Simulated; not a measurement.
# Ge2Y2Au2, revPBE: a self-consistent calculation at fixed positions

Program: an electronic-structure code (development build), plane waves with its own PAW datasets. The cell is a known structure type with other elements put in, at an estimated volume. It was generated, and needn't be a real material.

## Input

Lengths are in Å, energies in eV and positions fractional. Keys for the starting density, mixing and convergence are left out.

```yaml
crystal:
  lattice:
    - [4.378235, 0.0, 0.0]
    - [-2.189117, 3.791666, 0.0]
    - [0.0, 0.0, 7.704794]
  atoms:
    - { symbol: Ge, position: [0.3333, 0.6667, 0.775] }
    - { symbol: Ge, position: [0.6666, 0.3333, 0.275] }
    - { symbol: "Y", position: [0.0, 0.0, 0.0] }
    - { symbol: "Y", position: [0.0, 0.0, 0.5] }
    - { symbol: Au, position: [0.3333, 0.6667, 0.234] }
    - { symbol: Au, position: [0.6666, 0.3333, 0.734] }
kpoints:
  mp_grid: { grid: [5, 5, 3], shift: [0.0, 0.0, 0.5] }
magnetization:
  spin_polarized: false
scf:
  occupations: { method: fermi_dirac, width: 0.0762 }
  lower_state_search: "off"
hamiltonian:
  pseudopotentials: { kind: paw }
  xc: revpbe
basis:
  ecutwfc: 420
```

## Result

- Free energy: -42628.8188 eV per cell, -7104.8031 eV per atom (its zero depends on the PAW datasets)
- Energy extrapolated to zero smearing: -42628.7995 eV per cell
- Valence electrons: 88
- k-points at the start of the run: 24
- Spin: not polarised

Electrons near each atom are the smooth valence density's integral over a sphere (radii in Å: Ge 1.40, Y 1.40, Au 1.40). The spheres may overlap, only waves up to 11 Å⁻¹ are summed, and the values aren't ionic charges.

| Atom | Electrons |
|---|---|
| Ge 1 | 13.17 |
| Ge 2 | 13.17 |
| Y 3 | 8.83 |
| Y 4 | 8.83 |
| Au 5 | 18.05 |
| Au 6 | 18.05 |

Long-wave Fourier components of the smooth valence density, as its integral over the cell times exp(-iG·r), in electrons:

| h k l | d, Å | Re | Im |
|---|---|---|---|
| 0 0 2 | 3.852 | -34.9 | 1.21 |
| 0 1 0 | 3.792 | -11.7 | 0.00 |
| 1 0 0 | 3.792 | -11.7 | -0.01 |
| 1 -1 0 | 3.792 | -11.7 | -0.01 |
| 0 1 1 | 3.402 | 4.57 | 5.12 |
| 0 1 -1 | 3.402 | -4.57 | 5.12 |
| 1 0 1 | 3.402 | -4.56 | -5.12 |
| 1 0 -1 | 3.402 | 4.57 | -5.12 |
| 1 -1 1 | 3.402 | 4.56 | 5.12 |
| 1 -1 -1 | 3.402 | -4.57 | 5.12 |
| 0 1 2 | 2.702 | 28.1 | -0.73 |
| 0 1 -2 | 2.702 | 28.1 | 0.73 |
| 1 0 2 | 2.702 | 28.1 | -0.73 |
| 1 0 -2 | 2.702 | 28.1 | 0.74 |

This state isn't known to be the ground state.
